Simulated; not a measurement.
# Sc2KSe6, r2SCAN50: a self-consistent calculation at fixed positions

Program: an electronic-structure code (development build), plane waves with its own PAW datasets. The cell is a known structure type with other elements put in, at an estimated volume. It was generated, and needn't be a real material.

## Input

Lengths are in Å, energies in eV and positions fractional. Keys for the starting density, mixing and convergence are left out.

```yaml
crystal:
  lattice:
    - [0.0, 5.501005, 0.0]
    - [4.017125, 0.0, 0.0]
    - [2.008563, 2.750503, -10.730711]
  atoms:
    - { symbol: Sc, position: [0.32122, 0.82122, 0.35756] }
    - { symbol: Sc, position: [0.67878, 0.17878, 0.64244] }
    - { symbol: K, position: [0.0, 0.0, 0.0] }
    - { symbol: Se, position: [0.22643, 0.22643, 0.54714] }
    - { symbol: Se, position: [0.77357, 0.77357, 0.45286] }
    - { symbol: Se, position: [0.63881, 0.39568, 0.20864] }
    - { symbol: Se, position: [0.15255, 0.39568, 0.20864] }
    - { symbol: Se, position: [0.36119, 0.60432, 0.79136] }
    - { symbol: Se, position: [0.84745, 0.60432, 0.79136] }
kpoints:
  mp_grid: { grid: [2, 3, 1], shift: [0, 0, 0] }
magnetization:
  spin_polarized: false
scf:
  occupations: { method: fermi_dirac }
hamiltonian:
  pseudopotentials: { kind: paw }
  xc: r2scan50
basis:
  ecutwfc: 500
```

## Result

The hybrid ran on the mesh above. Its free energy and density were then corrected to a 4×5×2 mesh, by adding the change that an r2SCAN run showed between the two meshes.

- Free energy: -38691.3107 eV per cell, -4299.0345 eV per atom (its zero depends on the PAW datasets)
- Valence electrons: 127
- k-points at the start of the run: 4
- Spin: not polarised

Electrons near each atom are the smooth valence density's integral over a sphere (radii in Å: Sc 1.40, K 1.40, Se 1.40). The spheres may overlap, only waves up to 11 Å⁻¹ are summed, and the values aren't ionic charges.

| Atom | Electrons |
|---|---|
| Sc 1 | 9.12 |
| Sc 2 | 9.12 |
| K 3 | 7.83 |
| Se 4 | 15.00 |
| Se 5 | 15.00 |
| Se 6 | 14.91 |
| Se 7 | 14.91 |
| Se 8 | 14.91 |
| Se 9 | 14.91 |

Long-wave Fourier components of the smooth valence density, as its integral over the cell times exp(-iG·r), in electrons:

| h k l | d, Å | Re | Im |
|---|---|---|---|
| 0 0 1 | 10.731 | -18.3 | 0.00 |
| 0 0 2 | 5.365 | -21.6 | 0.00 |
| 1 0 0 | 5.329 | 1.82 | 0.00 |
| 1 0 1 | 5.329 | 1.81 | 0.00 |
| 1 0 -1 | 4.361 | 11.5 | 0.00 |
| 1 0 2 | 4.361 | 11.5 | 0.00 |
| 0 1 0 | 3.949 | -23.5 | 0.00 |
| 0 1 1 | 3.949 | -23.5 | 0.00 |
| 0 0 3 | 3.577 | -30.4 | 0.00 |
| 0 1 -1 | 3.503 | 0.19 | 0.00 |
| 0 1 2 | 3.503 | 0.19 | 0.00 |
| 1 0 -2 | 3.384 | 12.8 | 0.00 |
| 1 0 3 | 3.384 | 12.8 | 0.00 |
| 1 -1 0 | 3.244 | 17.5 | 0.00 |

This state isn't known to be the ground state.
